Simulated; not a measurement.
# Ge6Eu6Nd3, r2SCAN: a self-consistent calculation at fixed positions

Program: an electronic-structure code (development build), plane waves with its own PAW datasets. The cell is a slab in vacuum. It was generated, and needn't be a real material.

## Input

Lengths are in Å, energies in eV and positions fractional. Keys for the starting density, mixing and convergence are left out.

```yaml
crystal:
  lattice:
    - [4.637496, 0.0, 0.0]
    - [-2.600738, 8.611088, 0.0]
    - [0.0, 0.0, 26.36039646]
  atoms:
    - { symbol: Ge, position: [0.199654, 0.833838, 0.35397626] }
    - { symbol: Ge, position: [0.782635, 0.035396, 0.49092062] }
    - { symbol: Ge, position: [0.409202, 0.267083, 0.62504763] }
    - { symbol: Ge, position: [0.449004, 0.382359, 0.37353768] }
    - { symbol: Ge, position: [0.065155, 0.602533, 0.51050534] }
    - { symbol: Ge, position: [0.694819, 0.807675, 0.6436501] }
    - { symbol: Eu, position: [0.020894, 0.540952, 0.4062815] }
    - { symbol: Eu, position: [0.664164, 0.75791, 0.54201532] }
    - { symbol: Eu, position: [0.261336, 0.958848, 0.67754658] }
    - { symbol: Eu, position: [0.597391, 0.68972, 0.32245342] }
    - { symbol: Eu, position: [0.213877, 0.8995, 0.45485868] }
    - { symbol: Eu, position: [0.831191, 0.108739, 0.59545231] }
    - { symbol: Nd, position: [0.809421, 0.106905, 0.36222974] }
    - { symbol: Nd, position: [0.414679, 0.322911, 0.49925769] }
    - { symbol: Nd, position: [0.058306, 0.53734, 0.63468204] }
kpoints:
  mp_grid: { grid: [4, 2, 1], shift: [0.5, 0.5, 0.0] }
magnetization:
  spin_polarized: false
scf:
  occupations: { method: fermi_dirac }
hamiltonian:
  pseudopotentials: { kind: paw }
  xc: r2scan
efield:
  axis: 3
  dipole_correction: true
basis:
  ecutwfc: 500
```

## Result

- Free energy: -100486.0249 eV per cell, -6699.0683 eV per atom (its zero depends on the PAW datasets)
- Energy extrapolated to zero smearing: -100485.1615 eV per cell
- Valence electrons: 228
- k-points at the start of the run: 4
- Spin: not polarised

Electrons near each atom are the smooth valence density's integral over a sphere (radii in Å: Ge 1.40, Eu 1.40, Nd 1.40). The spheres may overlap, only waves up to 11 Å⁻¹ are summed, and the values aren't ionic charges.

| Atom | Electrons |
|---|---|
| Ge 1 | 13.24 |
| Ge 2 | 13.24 |
| Ge 3 | 13.05 |
| Ge 4 | 13.03 |
| Ge 5 | 13.18 |
| Ge 6 | 13.21 |
| Eu 7 | 14.82 |
| Eu 8 | 14.87 |
| Eu 9 | 14.79 |
| Eu 10 | 14.81 |
| Eu 11 | 14.86 |
| Eu 12 | 14.82 |
| Nd 13 | 11.38 |
| Nd 14 | 11.35 |
| Nd 15 | 11.39 |

Long-wave Fourier components of the smooth valence density, as its integral over the cell times exp(-iG·r), in electrons:

| h k l | d, Å | Re | Im |
|---|---|---|---|
| 0 0 1 | 26.360 | -172 | -0.50 |
| 0 0 2 | 13.180 | 50.0 | 0.12 |
| 0 0 3 | 8.787 | 42.0 | 0.87 |
| 0 1 0 | 8.611 | 14.2 | 28.0 |
| 0 1 1 | 8.185 | 0.58 | -0.05 |
| 0 1 -1 | 8.185 | -17.6 | -33.7 |
| 0 1 2 | 7.209 | -10.9 | -19.9 |
| 0 1 -2 | 7.209 | 7.75 | 14.2 |
| 0 0 4 | 6.590 | -49.5 | -1.26 |
| 0 1 3 | 6.150 | 5.21 | 9.68 |
| 0 1 -3 | 6.150 | 1.83 | 4.25 |
| 0 0 5 | 5.272 | -3.47 | 0.26 |
| 0 1 4 | 5.233 | 10.5 | 19.9 |
| 0 1 -4 | 5.233 | 0.08 | -0.12 |

This state isn't known to be the ground state.
